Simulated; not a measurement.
# Na4HgP2, PBE: a self-consistent calculation at fixed positions

Program: an electronic-structure code (development build), plane waves with its own PAW datasets. The cell is strained, with displaced atoms. It was generated, and needn't be a real material.

## Input

Lengths are in Å, energies in eV and positions fractional. Keys for the starting density, mixing and convergence are left out.

```yaml
crystal:
  lattice:
    - [5.032514, -0.014378, -0.008347]
    - [-2.528708, 4.341798, 0.041258]
    - [-0.005837, -2.817207, 8.38812]
  atoms:
    - { symbol: Na, position: [0.161811, 0.365718, 0.628286] }
    - { symbol: Na, position: [0.790342, 0.593053, 0.388659] }
    - { symbol: Hg, position: [0.010743, 0.030719, 0.991738] }
    - { symbol: P, position: [0.102906, 0.192536, 0.301732] }
    - { symbol: P, position: [0.900584, 0.792036, 0.729753] }
    - { symbol: Na, position: [0.433749, 0.814108, 0.204087] }
    - { symbol: Na, position: [0.634907, 0.196211, 0.769694] }
kpoints:
  mp_grid: { grid: [4, 5, 2], shift: [0.0, 0.5, 0.5] }
magnetization:
  spin_polarized: false
scf:
  occupations: { method: fermi_dirac, width: 0.0116 }
  lower_state_search: "off"
hamiltonian:
  pseudopotentials: { kind: paw }
  xc: pbe
basis:
  ecutwfc: 420
```

## Result

- Free energy: -21272.5329 eV per cell, -3038.9333 eV per atom (its zero depends on the PAW datasets)
- Energy extrapolated to zero smearing: -21272.5329 eV per cell
- Valence electrons: 66
- k-points at the start of the run: 20
- Spin: not polarised

Electrons near each atom are the smooth valence density's integral over a sphere (radii in Å: Na 1.40, Hg 1.40, P 1.39). The spheres may overlap, only waves up to 11 Å⁻¹ are summed, and the values aren't ionic charges.

| Atom | Electrons |
|---|---|
| Na 1 | 8.31 |
| Na 2 | 8.29 |
| Hg 3 | 18.75 |
| P 4 | 4.34 |
| P 5 | 4.67 |
| Na 6 | 8.26 |
| Na 7 | 8.31 |

Long-wave Fourier components of the smooth valence density, as its integral over the cell times exp(-iG·r), in electrons:

| h k l | d, Å | Re | Im |
|---|---|---|---|
| 0 0 1 | 8.412 | 7.67 | 2.04 |
| 1 -1 0 | 4.308 | 13.0 | 4.05 |
| 1 0 0 | 4.283 | 14.8 | 2.35 |
| 0 1 -1 | 4.259 | 9.65 | -1.29 |
| 0 0 2 | 4.206 | -2.93 | 0.44 |
| 0 1 0 | 4.121 | 11.2 | -4.42 |
| 1 -1 1 | 4.109 | 9.68 | 2.23 |
| 1 0 -1 | 4.098 | 10.2 | -6.11 |
| 1 -1 -1 | 3.608 | 6.82 | 3.91 |
| 1 0 1 | 3.586 | 4.72 | 2.11 |
| 0 1 -2 | 3.544 | 8.63 | -1.02 |
| 0 1 1 | 3.316 | 36.3 | 0.04 |
| 1 -1 2 | 3.282 | 35.8 | 2.75 |
| 1 0 -2 | 3.282 | 34.0 | -4.76 |

This state isn't known to be the ground state.
